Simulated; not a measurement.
# SmO6Ba2Re, r2SCAN: a self-consistent calculation at fixed positions

Program: an electronic-structure code (development build), plane waves with its own PAW datasets. The cell matches entry 1534221 of the Crystallography Open Database, at 0.970 times its volume per atom.

## Input

Lengths are in Å, energies in eV and positions fractional. Keys for the starting density, mixing and convergence are left out.

```yaml
crystal:
  lattice:
    - [0.0, 4.18606967, 4.18606967]
    - [4.18606967, 0.0, 4.18606967]
    - [4.18606967, 4.18606967, 0.0]
  atoms:
    - { symbol: Sm, position: [0.5, 0.5, 0.5], spin: 5.0 }
    - { symbol: O, position: [0.75, 0.25, 0.25] }
    - { symbol: O, position: [0.25, 0.75, 0.25] }
    - { symbol: O, position: [0.25, 0.75, 0.75] }
    - { symbol: O, position: [0.75, 0.25, 0.75] }
    - { symbol: O, position: [0.25, 0.25, 0.75] }
    - { symbol: O, position: [0.75, 0.75, 0.25] }
    - { symbol: Ba, position: [0.25, 0.25, 0.25] }
    - { symbol: Ba, position: [0.75, 0.75, 0.75] }
    - { symbol: Re, position: [0.0, 0.0, 0.0], spin: -2.0 }
kpoints:
  mp_grid: { grid: [4, 4, 4], shift: [0.0, 0.0, 0.0] }
magnetization:
  spin_polarized: true
scf:
  occupations: { method: gaussian, width: 0.0508 }
hamiltonian:
  pseudopotentials: { kind: paw }
  xc: r2scan
basis:
  ecutwfc: 500
```

## Result

- Free energy: -34489.5261 eV per cell, -3448.9526 eV per atom (its zero depends on the PAW datasets)
- Energy extrapolated to zero smearing: -34489.5217 eV per cell
- Valence electrons: 87
- k-points at the start of the run: 36 (the crystal's symmetry wasn't imposed)
- Spin: collinear
- Total spin moment of the cell: about 7.0 μB

Electrons near each atom are the smooth valence density's integral over a sphere (radii in Å: Sm 1.40, O 0.95, Ba 1.40, Re 1.40). The spheres may overlap, only waves up to 11 Å⁻¹ are summed, and the values aren't ionic charges. The spin moments are the program's own, from other spheres that don't overlap.

| Atom | Electrons | Spin moment, μB |
|---|---|---|
| Sm 1 | 14.43 | 4.46 |
| O 2 | 5.74 | 0.02 |
| O 3 | 5.74 | 0.02 |
| O 4 | 5.74 | 0.02 |
| O 5 | 5.74 | 0.02 |
| O 6 | 5.74 | 0.02 |
| O 7 | 5.74 | 0.02 |
| Ba 8 | 7.36 | 0.01 |
| Ba 9 | 7.36 | 0.01 |
| Re 10 | 13.58 | 1.31 |

Long-wave Fourier components of the smooth valence density, as its integral over the cell times exp(-iG·r), in electrons:

| h k l | d, Å | Re | Im |
|---|---|---|---|
| 0 0 1 | 4.834 | -0.74 | 0.00 |
| 0 1 0 | 4.834 | -0.75 | 0.00 |
| 1 0 0 | 4.834 | -0.74 | 0.00 |
| 1 1 1 | 4.834 | -0.74 | 0.00 |
| 0 1 1 | 4.186 | 21.4 | 0.00 |
| 1 0 1 | 4.186 | 21.4 | 0.00 |
| 1 1 0 | 4.186 | 21.4 | 0.00 |
| 0 1 -1 | 2.960 | 14.1 | 0.00 |
| 1 0 -1 | 2.960 | 14.1 | 0.00 |
| 1 1 2 | 2.960 | 14.1 | 0.00 |
| 1 2 1 | 2.960 | 14.1 | 0.00 |
| 1 -1 0 | 2.960 | 14.1 | 0.00 |
| 2 1 1 | 2.960 | 14.1 | 0.00 |
| 0 1 2 | 2.524 | -0.52 | 0.00 |

This state isn't known to be the ground state. An open f shell has many self-consistent states, and a run often ends in a higher one.
